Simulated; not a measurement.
# INa, B3LYP: a self-consistent calculation at fixed positions

Program: an electronic-structure code (development build), plane waves with its own PAW datasets. The system is an isolated atom, molecule or cluster in a periodic box.

## Input

Lengths are in Å, energies in eV and positions fractional. Keys for the starting density, mixing and convergence are left out.

```yaml
crystal:
  lattice:
    - [13.709363, 0.0, 0.0]
    - [0.0, 13.709363, 0.0]
    - [0.0, 0.0, 13.709363]
  atoms:
    - { symbol: I, position: [0.5, 0.5, 0.397042854], spin: 2.0 }
    - { symbol: Na, position: [0.5, 0.5, 0.602957146], spin: 2.0 }
kpoints:
  mp_grid: { grid: [1, 1, 1], shift: [0, 0, 0] }
magnetization:
  spin_polarized: true
scf:
  occupations: { method: gaussian, width: 0.0133 }
hamiltonian:
  pseudopotentials: { kind: paw }
  xc: b3lyp
basis:
  ecutwfc: 420
```

## Result

- Free energy: -9019.4545 eV per cell, -4509.7273 eV per atom (its zero depends on the PAW datasets)
- Valence electrons: 26
- k-points at the start of the run: 1
- Spin: collinear, with every site's spin moment under 0.01 μB

Electrons near each atom are the smooth valence density's integral over a sphere (radii in Å: I 1.40, Na 1.40). The spheres may overlap, only waves up to 11 Å⁻¹ are summed, and the values aren't ionic charges.

| Atom | Electrons |
|---|---|
| I 1 | 15.09 |
| Na 2 | 8.16 |

Long-wave Fourier components of the smooth valence density, as its integral over the cell times exp(-iG·r), in electrons:

| h k l | d, Å | Re | Im |
|---|---|---|---|
| 0 0 1 | 13.709 | -20.3 | -5.37 |
| 0 1 0 | 13.709 | -25.3 | 0.00 |
| 1 0 0 | 13.709 | -25.3 | 0.00 |
| 0 1 1 | 9.694 | 19.8 | 5.08 |
| 0 1 -1 | 9.694 | 19.8 | -5.08 |
| 1 0 1 | 9.694 | 19.8 | 5.08 |
| 1 0 -1 | 9.694 | 19.8 | -5.08 |
| 1 1 0 | 9.694 | 24.6 | 0.00 |
| 1 -1 0 | 9.694 | 24.6 | 0.00 |
| 1 1 1 | 7.915 | -19.2 | -4.82 |
| 1 1 -1 | 7.915 | -19.2 | 4.82 |
| 1 -1 1 | 7.915 | -19.2 | -4.82 |
| 1 -1 -1 | 7.915 | -19.2 | 4.82 |
| 0 0 2 | 6.855 | 6.71 | 7.35 |

This state isn't known to be the ground state.
